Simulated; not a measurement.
# Pb3O8V2, a composed functional: a self-consistent calculation at fixed positions

Program: an electronic-structure code (development build), plane waves with its own PAW datasets. The cell matches entry 1534194 of the Crystallography Open Database, at 1.000 times its volume per atom.

## Input

Lengths are in Å, energies in eV and positions fractional. Keys for the starting density, mixing and convergence are left out.

```yaml
crystal:
  lattice:
    - [7.65, 0.0, 0.0]
    - [5.31125, 5.50573, 0.0]
    - [5.31125, 2.25613, 5.02224]
  atoms:
    - { symbol: Pb, position: [0.0, 0.0, 0.0] }
    - { symbol: O, position: [0.335, 0.335, 0.335] }
    - { symbol: O, position: [0.665, 0.665, 0.665] }
    - { symbol: O, position: [0.282, 0.282, 0.75] }
    - { symbol: O, position: [0.75, 0.282, 0.282] }
    - { symbol: O, position: [0.282, 0.75, 0.282] }
    - { symbol: O, position: [0.718, 0.718, 0.25] }
    - { symbol: O, position: [0.718, 0.25, 0.718] }
    - { symbol: O, position: [0.25, 0.718, 0.718] }
    - { symbol: Pb, position: [0.208, 0.208, 0.208] }
    - { symbol: Pb, position: [0.792, 0.792, 0.792] }
    - { symbol: V, position: [0.412, 0.412, 0.412] }
    - { symbol: V, position: [0.588, 0.588, 0.588] }
kpoints:
  mp_grid: { grid: [4, 4, 4], shift: [0.5, 0.5, 0.5] }
magnetization:
  spin_polarized: false
scf:
  occupations: { method: cold, width: 0.0241 }
  lower_state_search: "off"
hamiltonian:
  pseudopotentials: { kind: paw }
  xc: { exchange: { slater: 0.42, b88: 0.58 }, correlation: lda }
basis:
  ecutwfc: 420
```

## Result

- Free energy: -45941.0600 eV per cell, -3533.9277 eV per atom (its zero depends on the PAW datasets)
- Energy extrapolated to zero smearing: -45941.0600 eV per cell
- Valence electrons: 116
- k-points at the start of the run: 10
- Spin: not polarised

Electrons near each atom are the smooth valence density's integral over a sphere (radii in Å: Pb 1.40, O 0.95, V 1.40). The spheres may overlap, only waves up to 11 Å⁻¹ are summed, and the values aren't ionic charges.

| Atom | Electrons |
|---|---|
| Pb 1 | 11.64 |
| O 2 | 5.81 |
| O 3 | 5.81 |
| O 4 | 5.68 |
| O 5 | 5.68 |
| O 6 | 5.68 |
| O 7 | 5.68 |
| O 8 | 5.68 |
| O 9 | 5.68 |
| Pb 10 | 11.66 |
| Pb 11 | 11.66 |
| V 12 | 15.54 |
| V 13 | 15.54 |

Long-wave Fourier components of the smooth valence density, as its integral over the cell times exp(-iG·r), in electrons:

| h k l | d, Å | Re | Im |
|---|---|---|---|
| 1 1 1 | 6.826 | -5.10 | 0.00 |
| 0 0 1 | 5.022 | -11.9 | 0.00 |
| 1 0 0 | 5.022 | -11.9 | 0.00 |
| 0 1 0 | 5.022 | -11.9 | 0.00 |
| 0 1 1 | 4.622 | 7.89 | 0.00 |
| 1 0 1 | 4.622 | 7.89 | 0.00 |
| 1 1 0 | 4.622 | 7.89 | 0.00 |
| 1 1 2 | 3.641 | -6.36 | 0.00 |
| 1 2 1 | 3.641 | -6.36 | 0.00 |
| 2 1 1 | 3.641 | -6.36 | 0.00 |
| 2 2 2 | 3.413 | -19.6 | 0.00 |
| 1 2 2 | 3.213 | 31.0 | 0.00 |
| 2 1 2 | 3.213 | 31.0 | 0.00 |
| 2 2 1 | 3.213 | 31.0 | 0.00 |

This state isn't known to be the ground state.
